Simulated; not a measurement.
# Cu2Ir4S8, PBE: a self-consistent calculation at fixed positions

Program: an electronic-structure code (development build), plane waves with its own PAW datasets. The cell is a slab in vacuum. It was generated, and needn't be a real material.

## Input

Lengths are in Å, energies in eV and positions fractional. Keys for the starting density, mixing and convergence are left out.

```yaml
crystal:
  lattice:
    - [7.056212, 0.0, 0.0]
    - [-0.012083, -9.964521, 0.0]
    - [0.0, 0.0, 11.332193]
  atoms:
    - { symbol: Cu, position: [0.882512, 0.120742, 0.07122] }
    - { symbol: Cu, position: [0.384325, 0.364403, 0.071099] }
    - { symbol: Ir, position: [0.134323, 0.740217, 0.070156] }
    - { symbol: Ir, position: [0.881907, 0.490963, 0.224411] }
    - { symbol: Ir, position: [0.385878, 0.989865, 0.227838] }
    - { symbol: Ir, position: [0.631601, 0.740638, 0.076563] }
    - { symbol: S, position: [0.650414, 0.499947, 0.069246] }
    - { symbol: S, position: [0.38552, 0.753919, 0.213853] }
    - { symbol: S, position: [0.879973, 0.729453, 0.213642] }
    - { symbol: S, position: [0.150294, 0.978794, 0.069212] }
    - { symbol: S, position: [0.382008, 0.234855, 0.241778] }
    - { symbol: S, position: [0.622294, 0.983083, 0.069139] }
    - { symbol: S, position: [0.10879, 0.502068, 0.072025] }
    - { symbol: S, position: [0.882776, 0.251889, 0.237908] }
kpoints:
  mp_grid: { grid: [3, 2, 1], shift: [0.5, 0.5, 0.0] }
magnetization:
  spin_polarized: false
scf:
  occupations: { method: fermi_dirac }
  lower_state_search: "off"
hamiltonian:
  pseudopotentials: { kind: paw }
  xc: pbe
basis:
  ecutwfc: 420
```

## Result

- Free energy: -68202.2602 eV per cell, -4871.5900 eV per atom (its zero depends on the PAW datasets)
- Energy extrapolated to zero smearing: -68202.0725 eV per cell
- Valence electrons: 154
- k-points at the start of the run: 3
- Spin: not polarised

Electrons near each atom are the smooth valence density's integral over a sphere (radii in Å: Cu 1.40, Ir 1.40, S 1.32). The spheres may overlap, only waves up to 11 Å⁻¹ are summed, and the values aren't ionic charges.

| Atom | Electrons |
|---|---|
| Cu 1 | 18.43 |
| Cu 2 | 18.38 |
| Ir 3 | 15.85 |
| Ir 4 | 15.86 |
| Ir 5 | 15.76 |
| Ir 6 | 15.90 |
| S 7 | 5.31 |
| S 8 | 5.40 |
| S 9 | 5.37 |
| S 10 | 5.28 |
| S 11 | 5.11 |
| S 12 | 5.28 |
| S 13 | 5.34 |
| S 14 | 5.16 |

Long-wave Fourier components of the smooth valence density, as its integral over the cell times exp(-iG·r), in electrons:

| h k l | d, Å | Re | Im |
|---|---|---|---|
| 0 0 1 | 11.332 | 91.2 | -94.7 |
| 0 1 0 | 9.964 | -0.87 | 6.87 |
| 0 1 1 | 7.483 | 1.62 | 7.56 |
| 0 1 -1 | 7.483 | -3.68 | 6.67 |
| 1 0 0 | 7.056 | -0.40 | 0.69 |
| 1 0 1 | 5.990 | 1.16 | 1.13 |
| 1 0 -1 | 5.990 | -0.42 | -0.24 |
| 1 -1 0 | 5.762 | -6.80 | -4.61 |
| 1 1 0 | 5.755 | -5.23 | -5.90 |
| 0 0 2 | 5.666 | 5.76 | -78.7 |
| 1 -1 1 | 5.136 | -0.20 | 24.2 |
| 1 -1 -1 | 5.136 | 22.2 | -5.20 |
| 1 1 1 | 5.131 | -2.63 | 24.3 |
| 1 1 -1 | 5.131 | 25.3 | -3.00 |

This state isn't known to be the ground state.
